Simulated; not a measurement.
# Ca6Hg2, a composed functional: a self-consistent calculation at fixed positions

Program: an electronic-structure code (development build), plane waves with its own PAW datasets. The cell is a known structure type with other elements put in, at an estimated volume. It was generated, and needn't be a real material.

## Input

Lengths are in Å, energies in eV and positions fractional. Keys for the starting density, mixing and convergence are left out.

```yaml
crystal:
  lattice:
    - [6.011271, 0.0, 0.0]
    - [0.0, 6.011271, 0.0]
    - [0.0, 0.0, 6.011271]
  atoms:
    - { symbol: Ca, position: [0.25, 0.0, 0.5] }
    - { symbol: Ca, position: [0.5, 0.75, 0.0] }
    - { symbol: Ca, position: [0.75, 0.0, 0.5] }
    - { symbol: Ca, position: [0.5, 0.25, 0.0] }
    - { symbol: Ca, position: [0.0, 0.5, 0.75] }
    - { symbol: Ca, position: [0.0, 0.5, 0.25] }
    - { symbol: Hg, position: [0.0, 0.0, 0.0] }
    - { symbol: Hg, position: [0.5, 0.5, 0.5] }
kpoints:
  mp_grid: { grid: [2, 2, 2], shift: [0, 0, 0] }
magnetization:
  spin_polarized: false
scf:
  occupations: { method: gaussian, width: 0.0699 }
hamiltonian:
  pseudopotentials: { kind: paw }
  xc:
    exchange: pbe
    correlation: pbe
    exx: { coeff: 0.401, omega: 0.22 }
basis:
  ecutwfc: 420
```

## Result

The hybrid ran on the mesh above. Its free energy and density were then corrected to a 3×3×3 mesh, by adding the change that a PBE run showed between the two meshes.

- Free energy: -38545.6915 eV per cell, -4818.2114 eV per atom (its zero depends on the PAW datasets)
- Valence electrons: 100
- k-points at the start of the run: 4
- Spin: not polarised

Electrons near each atom are the smooth valence density's integral over a sphere (radii in Å: Ca 1.40, Hg 1.40). The spheres may overlap, only waves up to 11 Å⁻¹ are summed, and the values aren't ionic charges.

| Atom | Electrons |
|---|---|
| Ca 1 | 8.45 |
| Ca 2 | 8.45 |
| Ca 3 | 8.45 |
| Ca 4 | 8.45 |
| Ca 5 | 8.45 |
| Ca 6 | 8.45 |
| Hg 7 | 18.67 |
| Hg 8 | 18.67 |

Long-wave Fourier components of the smooth valence density, as its integral over the cell times exp(-iG·r), in electrons:

| h k l | d, Å | Re | Im |
|---|---|---|---|
| 0 1 1 | 4.251 | 17.4 | 0.00 |
| 0 1 -1 | 4.251 | 17.4 | 0.00 |
| 1 0 1 | 4.251 | 17.4 | 0.00 |
| 1 0 -1 | 4.251 | 17.4 | 0.00 |
| 1 1 0 | 4.251 | 17.4 | 0.00 |
| 1 -1 0 | 4.251 | 17.4 | 0.00 |
| 0 0 2 | 3.006 | 35.8 | 0.00 |
| 0 2 0 | 3.006 | 35.8 | 0.00 |
| 2 0 0 | 3.006 | 35.8 | 0.00 |
| 0 1 2 | 2.688 | 20.3 | 0.00 |
| 0 1 -2 | 2.688 | 20.3 | 0.00 |
| 0 2 1 | 2.688 | -20.3 | 0.00 |
| 0 2 -1 | 2.688 | -20.3 | 0.00 |
| 1 0 2 | 2.688 | -20.3 | 0.00 |

This state isn't known to be the ground state.
